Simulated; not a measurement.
# NbNi3Ag3Pt, r2SCAN: a self-consistent calculation at fixed positions

Program: an electronic-structure code (development build), plane waves with its own PAW datasets. The cell is a stack of two films. It was generated, and needn't be a real material.

## Input

Lengths are in Å, energies in eV and positions fractional. Keys for the starting density, mixing and convergence are left out.

```yaml
crystal:
  lattice:
    - [4.184217, 0.002287, 0.002501]
    - [-0.781153, -4.051386, -0.004644]
    - [0.004028, 0.006963, 6.720065]
  atoms:
    - { symbol: Nb, position: [0.052762, 0.361674, 0.092206] }
    - { symbol: Ni, position: [0.980704, 0.886829, 0.290103] }
    - { symbol: Ni, position: [0.593325, 0.413534, 0.313367] }
    - { symbol: Ni, position: [0.591261, 0.871359, 0.107126] }
    - { symbol: Ag, position: [0.174194, 0.920515, 0.821419] }
    - { symbol: Ag, position: [0.693498, 0.880201, 0.559574] }
    - { symbol: Ag, position: [0.622287, 0.353282, 0.851109] }
    - { symbol: Pt, position: [0.125684, 0.389292, 0.598302] }
kpoints:
  mp_grid: { grid: [5, 5, 3], shift: [0.0, 0.0, 0.0] }
magnetization:
  spin_polarized: false
scf:
  occupations: { method: fermi_dirac }
  lower_state_search: "off"
hamiltonian:
  pseudopotentials: { kind: paw }
  xc: r2scan
basis:
  ecutwfc: 500
```

## Result

- Free energy: -57443.3802 eV per cell, -7180.4225 eV per atom (its zero depends on the PAW datasets)
- Energy extrapolated to zero smearing: -57443.3125 eV per cell
- Valence electrons: 142
- k-points at the start of the run: 38
- Spin: not polarised

Electrons near each atom are the smooth valence density's integral over a sphere (radii in Å: Nb 1.40, Ni 1.38, Ag 1.40, Pt 1.40). The spheres may overlap, only waves up to 11 Å⁻¹ are summed, and the values aren't ionic charges.

| Atom | Electrons |
|---|---|
| Nb 1 | 11.54 |
| Ni 2 | 18.41 |
| Ni 3 | 17.84 |
| Ni 4 | 18.09 |
| Ag 5 | 18.63 |
| Ag 6 | 18.51 |
| Ag 7 | 18.62 |
| Pt 8 | 17.20 |

Long-wave Fourier components of the smooth valence density, as its integral over the cell times exp(-iG·r), in electrons:

| h k l | d, Å | Re | Im |
|---|---|---|---|
| 0 0 1 | 6.720 | 0.29 | -3.34 |
| 1 0 0 | 4.108 | -1.58 | 17.4 |
| 0 1 0 | 4.051 | 8.04 | 3.21 |
| 1 0 1 | 3.506 | 8.38 | -2.38 |
| 1 0 -1 | 3.504 | -24.4 | -5.85 |
| 0 1 -1 | 3.473 | -5.24 | -2.04 |
| 0 1 1 | 3.466 | 13.9 | -2.53 |
| 0 0 2 | 3.360 | -15.0 | -0.81 |
| 1 -1 0 | 3.205 | 14.7 | -2.58 |
| 1 -1 1 | 2.895 | -9.82 | -23.3 |
| 1 -1 -1 | 2.890 | -17.3 | 3.56 |
| 1 1 0 | 2.644 | 4.93 | 4.26 |
| 1 0 2 | 2.602 | -4.88 | 0.65 |
| 1 0 -2 | 2.600 | -5.92 | 7.36 |

This state isn't known to be the ground state.
